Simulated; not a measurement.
# Sr2Zn2N6Li6, r2SCAN: a self-consistent calculation at fixed positions

Program: an electronic-structure code (development build), plane waves with its own PAW datasets. The cell is a known structure type with other elements put in, then strained and with its atoms displaced. It was generated, and needn't be a real material.

## Input

Lengths are in Å, energies in eV and positions fractional. Keys for the starting density, mixing and convergence are left out.

```yaml
crystal:
  lattice:
    - [5.836911, 0.006165, -0.014761]
    - [-2.913116, 5.077028, 0.017204]
    - [-2.932704, 1.702604, 6.398762]
  atoms:
    - { symbol: Sr, position: [0.310668, 0.647998, 0.015543] }
    - { symbol: Sr, position: [0.67346, 0.365887, 0.960458] }
    - { symbol: Zn, position: [0.057212, 0.940905, 0.192978] }
    - { symbol: Zn, position: [0.958527, 0.047464, 0.820088] }
    - { symbol: "N", position: [0.205039, 0.084554, 0.7249] }
    - { symbol: "N", position: [0.910328, 0.380644, 0.737719] }
    - { symbol: "N", position: [0.616444, 0.80798, 0.72558] }
    - { symbol: "N", position: [0.800195, 0.920884, 0.262886] }
    - { symbol: "N", position: [0.079809, 0.604834, 0.259272] }
    - { symbol: "N", position: [0.379951, 0.204138, 0.284856] }
    - { symbol: Li, position: [0.250019, 0.573259, 0.592349] }
    - { symbol: Li, position: [0.49297, 0.0837, 0.638211] }
    - { symbol: Li, position: [0.901307, 0.765808, 0.586222] }
    - { symbol: Li, position: [0.753304, 0.488147, 0.396804] }
    - { symbol: Li, position: [0.541758, 0.935944, 0.364363] }
    - { symbol: Li, position: [0.091226, 0.22921, 0.383774] }
kpoints:
  mp_grid: { grid: [4, 4, 3], shift: [0.0, 0.0, 0.0] }
magnetization:
  spin_polarized: false
scf:
  occupations: { method: tetrahedron }
  lower_state_search: "off"
hamiltonian:
  pseudopotentials: { kind: paw }
  xc: r2scan
basis:
  ecutwfc: 500
```

## Result

- Free energy: -17303.0972 eV per cell, -1081.4436 eV per atom (its zero depends on the PAW datasets)
- Valence electrons: 92
- k-points at the start of the run: 26
- Spin: not polarised

Electrons near each atom are the smooth valence density's integral over a sphere (radii in Å: Sr 1.40, Zn 1.40, N 1.02, Li 1.40). The spheres may overlap, only waves up to 11 Å⁻¹ are summed, and the values aren't ionic charges.

| Atom | Electrons |
|---|---|
| Sr 1 | 8.16 |
| Sr 2 | 8.18 |
| Zn 3 | 12.82 |
| Zn 4 | 12.69 |
| N 5 | 4.86 |
| N 6 | 4.76 |
| N 7 | 4.83 |
| N 8 | 4.92 |
| N 9 | 4.76 |
| N 10 | 4.79 |
| Li 11 | 3.20 |
| Li 12 | 3.66 |
| Li 13 | 3.31 |
| Li 14 | 3.23 |
| Li 15 | 3.36 |
| Li 16 | 3.50 |

Long-wave Fourier components of the smooth valence density, as its integral over the cell times exp(-iG·r), in electrons:

| h k l | d, Å | Re | Im |
|---|---|---|---|
| 0 0 1 | 6.388 | 9.03 | 0.36 |
| 0 1 0 | 4.906 | 14.5 | 1.13 |
| 1 -1 -1 | 4.897 | 11.3 | 0.83 |
| 1 0 0 | 4.895 | 16.5 | -0.52 |
| 0 1 1 | 4.495 | 6.18 | 0.07 |
| 1 0 -1 | 4.483 | 10.1 | 0.88 |
| 1 -1 0 | 4.460 | 9.20 | -1.60 |
| 1 -1 -2 | 3.489 | -9.92 | -1.39 |
| 0 1 -1 | 3.479 | -7.47 | 0.32 |
| 1 0 1 | 3.477 | -4.53 | -1.68 |
| 0 0 2 | 3.194 | -22.1 | 2.48 |
| 0 1 2 | 3.065 | -10.8 | 0.78 |
| 1 0 -2 | 3.060 | -8.47 | -0.23 |
| 1 -1 1 | 3.045 | -7.78 | -0.44 |

This state isn't known to be the ground state.
